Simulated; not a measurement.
# MgCl2, HSE06: a self-consistent calculation at fixed positions

Program: an electronic-structure code (development build), plane waves with its own PAW datasets. The cell is a known structure type with other elements put in, at an estimated volume. It was generated, and needn't be a real material.

## Input

Lengths are in Å, energies in eV and positions fractional. Keys for the starting density, mixing and convergence are left out.

```yaml
crystal:
  lattice:
    - [4.1587, 0.0, 0.0]
    - [-2.07935, 3.601542, 0.0]
    - [0.0, 0.0, 4.749141]
  atoms:
    - { symbol: Mg, position: [0.0, 0.0, 0.0] }
    - { symbol: Cl, position: [0.3333, 0.6667, 0.5] }
    - { symbol: Cl, position: [0.6666, 0.3333, 0.5] }
kpoints:
  mp_grid: { grid: [3, 3, 3], shift: [0, 0, 0] }
magnetization:
  spin_polarized: false
scf:
  occupations: { method: fermi_dirac }
hamiltonian:
  pseudopotentials: { kind: paw }
  xc: hse06
basis:
  ecutwfc: 420
```

## Result

The hybrid ran on the mesh above. Its free energy and density were then corrected to a 5×5×4 mesh, by adding the change that a PBE run showed between the two meshes.

- Free energy: -4082.1596 eV per cell, -1360.7199 eV per atom (its zero depends on the PAW datasets)
- Valence electrons: 24
- k-points at the start of the run: 8
- Spin: not polarised

Electrons near each atom are the smooth valence density's integral over a sphere (radii in Å: Mg 1.40, Cl 1.28). The spheres may overlap, only waves up to 11 Å⁻¹ are summed, and the values aren't ionic charges.

| Atom | Electrons |
|---|---|
| Mg 1 | 8.45 |
| Cl 2 | 6.27 |
| Cl 3 | 6.27 |

Long-wave Fourier components of the smooth valence density, as its integral over the cell times exp(-iG·r), in electrons:

| h k l | d, Å | Re | Im |
|---|---|---|---|
| 0 0 1 | 4.749 | -2.54 | 0.00 |
| 0 1 0 | 3.602 | 3.11 | 0.00 |
| 1 0 0 | 3.602 | 3.10 | 0.00 |
| 1 -1 0 | 3.602 | 3.10 | 0.00 |
| 0 1 1 | 2.870 | 10.1 | 0.00 |
| 0 1 -1 | 2.870 | 10.1 | 0.00 |
| 1 0 1 | 2.870 | 10.1 | 0.00 |
| 1 0 -1 | 2.870 | 10.1 | 0.00 |
| 1 -1 1 | 2.870 | 10.1 | 0.00 |
| 1 -1 -1 | 2.870 | 10.1 | 0.00 |
| 0 0 2 | 2.375 | 10.8 | 0.00 |
| 1 1 0 | 2.079 | 9.15 | 0.00 |
| 1 -2 0 | 2.079 | 9.15 | 0.00 |
| 2 -1 0 | 2.079 | 9.15 | 0.00 |

This state isn't known to be the ground state.
